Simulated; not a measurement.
# Na9Au3, a composed functional: a self-consistent calculation at fixed positions

Program: an electronic-structure code (development build), plane waves with its own PAW datasets. The cell is a slab in vacuum. It was generated, and needn't be a real material.

## Input

Lengths are in Å, energies in eV and positions fractional. Keys for the starting density, mixing and convergence are left out.

```yaml
crystal:
  lattice:
    - [5.273736, 0.0, 0.0]
    - [2.692027, 4.538028, 0.0]
    - [0.0, 0.0, 29.21512633]
  atoms:
    - { symbol: Na, position: [0.441605, 0.449954, 0.37741205] }
    - { symbol: Na, position: [0.779836, 0.85718, 0.5230603] }
    - { symbol: Na, position: [0.19603, 0.115248, 0.65553705] }
    - { symbol: Na, position: [0.804587, 0.73974, 0.29094517] }
    - { symbol: Na, position: [0.14723, 0.101683, 0.43382736] }
    - { symbol: Na, position: [0.415632, 0.486266, 0.59498299] }
    - { symbol: Na, position: [0.853897, 0.732135, 0.40622717] }
    - { symbol: Na, position: [0.00878, 0.189389, 0.55425192] }
    - { symbol: Na, position: [0.463591, 0.471945, 0.70905483] }
    - { symbol: Au, position: [0.033587, 0.206306, 0.32546692] }
    - { symbol: Au, position: [0.458507, 0.523965, 0.48764389] }
    - { symbol: Au, position: [0.696792, 0.880836, 0.62405703] }
kpoints:
  mp_grid: { grid: [4, 4, 1], shift: [0.0, 0.5, 0.0] }
magnetization:
  spin_polarized: false
scf:
  occupations: { method: cold, width: 0.0882 }
  lower_state_search: "off"
hamiltonian:
  pseudopotentials: { kind: paw }
  xc: { exchange: slater, correlation: pbe }
efield:
  axis: 3
  dipole_correction: true
basis:
  ecutwfc: 420
```

## Result

- Free energy: -51408.0638 eV per cell, -4284.0053 eV per atom (its zero depends on the PAW datasets)
- Energy extrapolated to zero smearing: -51408.0653 eV per cell
- Valence electrons: 138
- k-points at the start of the run: 8
- Spin: not polarised

Electrons near each atom are the smooth valence density's integral over a sphere (radii in Å: Na 1.40, Au 1.40). The spheres may overlap, only waves up to 11 Å⁻¹ are summed, and the values aren't ionic charges.

| Atom | Electrons |
|---|---|
| Na 1 | 8.28 |
| Na 2 | 8.31 |
| Na 3 | 8.44 |
| Na 4 | 8.26 |
| Na 5 | 8.28 |
| Na 6 | 8.33 |
| Na 7 | 8.28 |
| Na 8 | 8.27 |
| Na 9 | 8.17 |
| Au 10 | 17.71 |
| Au 11 | 17.67 |
| Au 12 | 17.74 |

Long-wave Fourier components of the smooth valence density, as its integral over the cell times exp(-iG·r), in electrons:

| h k l | d, Å | Re | Im |
|---|---|---|---|
| 0 0 1 | 29.215 | -97.3 | -3.09 |
| 0 0 2 | 14.608 | 17.3 | -1.58 |
| 0 0 3 | 9.738 | 27.8 | 9.81 |
| 0 0 4 | 7.304 | -16.4 | -9.65 |
| 0 0 5 | 5.843 | -11.0 | -2.54 |
| 0 0 6 | 4.869 | 15.9 | 15.2 |
| 1 1 0 | 4.584 | 2.62 | -4.39 |
| 0 1 0 | 4.538 | -4.00 | -1.95 |
| 1 0 0 | 4.536 | -2.62 | 6.02 |
| 1 1 1 | 4.529 | -17.7 | 3.34 |
| 1 1 -1 | 4.529 | 6.33 | -2.26 |
| 0 1 1 | 4.484 | -1.68 | 2.97 |
| 0 1 -1 | 4.484 | 8.25 | -4.75 |
| 1 0 1 | 4.482 | 6.61 | -27.1 |

This state isn't known to be the ground state.
